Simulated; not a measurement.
# Y, PBE: a self-consistent calculation at fixed positions

Program: an electronic-structure code (development build), plane waves with its own PAW datasets. The system is an isolated atom, molecule or cluster in a periodic box.

## Input

Lengths are in Å, energies in eV and positions fractional. Keys for the starting density, mixing and convergence are left out.

```yaml
crystal:
  lattice:
    - [6.033573, 0.0, 0.0]
    - [0.0, 6.551149, 0.0]
    - [0.0, 0.0, 8.507042]
  atoms:
    - { symbol: "Y", position: [0.357359, 0.327382, 0.360618] }
kpoints:
  mp_grid: { grid: [1, 1, 1], shift: [0.0, 0.0, 0.0] }
magnetization:
  spin_polarized: false
scf:
  occupations: { method: fermi_dirac }
  lower_state_search: "off"
hamiltonian:
  pseudopotentials: { kind: paw }
  xc: pbe
basis:
  ecutwfc: 420
```

## Result

- Free energy: -3845.3465 eV per cell, -3845.3465 eV per atom (its zero depends on the PAW datasets)
- Energy extrapolated to zero smearing: -3845.2202 eV per cell
- Valence electrons: 11
- k-points at the start of the run: 1
- Spin: not polarised

Electrons near each atom are the smooth valence density's integral over a sphere (radii in Å: Y 1.40). The spheres may overlap, only waves up to 11 Å⁻¹ are summed, and the values aren't ionic charges.

| Atom | Electrons |
|---|---|
| Y 1 | 8.63 |

Long-wave Fourier components of the smooth valence density, as its integral over the cell times exp(-iG·r), in electrons:

| h k l | d, Å | Re | Im |
|---|---|---|---|
| 0 0 1 | 8.507 | -6.17 | -7.40 |
| 0 1 0 | 6.551 | -4.08 | -7.72 |
| 1 0 0 | 6.034 | -5.23 | -6.54 |
| 0 1 1 | 5.191 | -3.00 | 7.32 |
| 0 1 -1 | 5.191 | 7.74 | 1.64 |
| 1 0 1 | 4.921 | -1.52 | 7.47 |
| 1 0 -1 | 4.921 | 7.62 | 0.16 |
| 1 1 0 | 4.438 | -2.83 | 6.52 |
| 1 -1 0 | 4.438 | 6.98 | -1.33 |
| 0 0 2 | 4.253 | -1.29 | 7.07 |
| 1 1 1 | 3.935 | 6.30 | -1.85 |
| 1 1 -1 | 3.935 | -2.95 | -5.86 |
| 1 -1 1 | 3.935 | -5.07 | -4.16 |
| 1 -1 -1 | 3.935 | -3.18 | 5.74 |

This state isn't known to be the ground state.
